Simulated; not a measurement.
# K4ZnGa2, r2SCAN: a self-consistent calculation at fixed positions

Program: an electronic-structure code (development build), plane waves with its own PAW datasets. The cell is a known structure type with other elements put in, at an estimated volume. It was generated, and needn't be a real material.

## Input

Lengths are in Å, energies in eV and positions fractional. Keys for the starting density, mixing and convergence are left out.

```yaml
crystal:
  lattice:
    - [5.710495, 0.0, 0.0]
    - [2.85485, 4.946121, 0.0]
    - [2.855118, 1.648707, 8.889319]
  atoms:
    - { symbol: K, position: [0.7912, 0.7912, 0.6264] }
    - { symbol: K, position: [0.2088, 0.2088, 0.3736] }
    - { symbol: K, position: [0.61521, 0.61521, 0.15437] }
    - { symbol: K, position: [0.38479, 0.38479, 0.84563] }
    - { symbol: Zn, position: [0.0, 0.0, 0.0] }
    - { symbol: Ga, position: [0.91465, 0.91465, 0.25605] }
    - { symbol: Ga, position: [0.08535, 0.08535, 0.74395] }
kpoints:
  mp_grid: { grid: [4, 4, 2], shift: [0.5, 0.5, 0.5] }
magnetization:
  spin_polarized: false
scf:
  occupations: { method: fermi_dirac, width: 0.0212 }
  lower_state_search: "off"
hamiltonian:
  pseudopotentials: { kind: paw }
  xc: r2scan
basis:
  ecutwfc: 500
```

## Result

- Free energy: -17075.2153 eV per cell, -2439.3165 eV per atom (its zero depends on the PAW datasets)
- Energy extrapolated to zero smearing: -17075.2151 eV per cell
- Valence electrons: 74
- k-points at the start of the run: 16
- Spin: not polarised

Electrons near each atom are the smooth valence density's integral over a sphere (radii in Å: K 1.40, Zn 1.40, Ga 1.40). The spheres may overlap, only waves up to 11 Å⁻¹ are summed, and the values aren't ionic charges.

| Atom | Electrons |
|---|---|
| K 1 | 7.83 |
| K 2 | 7.83 |
| K 3 | 7.82 |
| K 4 | 7.82 |
| Zn 5 | 11.35 |
| Ga 6 | 11.93 |
| Ga 7 | 11.93 |

Long-wave Fourier components of the smooth valence density, as its integral over the cell times exp(-iG·r), in electrons:

| h k l | d, Å | Re | Im |
|---|---|---|---|
| 0 0 1 | 8.889 | 8.36 | 0.00 |
| 0 1 0 | 4.863 | 22.9 | 0.00 |
| 1 0 0 | 4.863 | 22.9 | 0.00 |
| 1 1 1 | 4.862 | 22.9 | 0.00 |
| 0 1 1 | 4.637 | 10.7 | 0.00 |
| 1 0 1 | 4.637 | 10.7 | 0.00 |
| 1 1 0 | 4.637 | 10.7 | 0.00 |
| 0 0 2 | 4.445 | -16.5 | 0.00 |
| 0 1 -1 | 3.972 | -7.39 | 0.00 |
| 1 0 -1 | 3.972 | -7.39 | 0.00 |
| 1 1 2 | 3.972 | -7.39 | 0.00 |
| 0 1 2 | 3.627 | 12.9 | 0.00 |
| 1 0 2 | 3.627 | 12.9 | 0.00 |
| 1 1 -1 | 3.626 | 12.9 | 0.00 |

This state isn't known to be the ground state.
